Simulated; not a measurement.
# Mo2Ta2N2, PBE: a self-consistent calculation at fixed positions

Program: an electronic-structure code (development build), plane waves with its own PAW datasets. The cell is strained, with displaced atoms. It was generated, and needn't be a real material.

## Input

Lengths are in Å, energies in eV and positions fractional. Keys for the starting density, mixing and convergence are left out.

```yaml
crystal:
  lattice:
    - [3.095976, 0.000958, 0.059844]
    - [0.000958, 3.052643, -0.064767]
    - [0.151504, -0.163968, 7.577796]
  atoms:
    - { symbol: Mo, position: [0.009266, 0.498431, 0.902561], spin: 2, spin_axis: [-0.7868, -0.48755, -0.37848] }
    - { symbol: Mo, position: [0.49871, 0.981244, 0.097512], spin: 2, spin_axis: [0.48834, 0.72574, -0.48459] }
    - { symbol: Ta, position: [0.016305, 0.480182, 0.331343] }
    - { symbol: Ta, position: [0.485383, 0.002439, 0.673669] }
    - { symbol: "N", position: [0.039005, 0.479096, 0.615164] }
    - { symbol: "N", position: [0.496963, 0.987365, 0.37669] }
kpoints:
  mp_grid: { grid: [6, 6, 3], shift: [0.0, 0.5, 0.0] }
magnetization:
  noncollinear: true
  spin_orbit: false
scf:
  occupations: { method: fermi_dirac }
hamiltonian:
  pseudopotentials: { kind: paw }
  xc: pbe
basis:
  ecutwfc: 420
```

## Result

- Free energy: -30548.5066 eV per cell, -5091.4178 eV per atom (its zero depends on the PAW datasets)
- Energy extrapolated to zero smearing: -30548.4811 eV per cell
- Valence electrons: 64
- k-points at the start of the run: 54
- Spin: spinor wavefunctions, with every site's spin moment under 0.01 μB

Electrons near each atom are the smooth valence density's integral over a sphere (radii in Å: Mo 1.40, Ta 1.40, N 1.02). The spheres may overlap, only waves up to 11 Å⁻¹ are summed, and the values aren't ionic charges.

| Atom | Electrons |
|---|---|
| Mo 1 | 13.18 |
| Mo 2 | 13.19 |
| Ta 3 | 11.63 |
| Ta 4 | 11.63 |
| N 5 | 5.13 |
| N 6 | 5.13 |

Long-wave Fourier components of the smooth valence density, as its integral over the cell times exp(-iG·r), in electrons:

| h k l | d, Å | Re | Im |
|---|---|---|---|
| 0 0 1 | 7.568 | 2.97 | -0.01 |
| 0 0 2 | 3.784 | -2.04 | 0.32 |
| 1 0 0 | 3.094 | -0.12 | -2.84 |
| 0 1 0 | 3.050 | 0.01 | -0.30 |
| 1 0 1 | 2.904 | 0.44 | 2.73 |
| 0 1 -1 | 2.872 | -0.21 | 3.13 |
| 1 0 -1 | 2.825 | -0.87 | -1.09 |
| 0 1 1 | 2.788 | 0.62 | -0.74 |
| 0 0 3 | 2.523 | 10.4 | -0.21 |
| 1 0 2 | 2.443 | 0.25 | 14.3 |
| 0 1 -2 | 2.426 | -1.17 | 14.3 |
| 1 0 -2 | 2.350 | 0.80 | -12.8 |
| 0 1 2 | 2.327 | -0.02 | -12.3 |
| 1 1 0 | 2.174 | -22.8 | -0.75 |

This state isn't known to be the ground state.
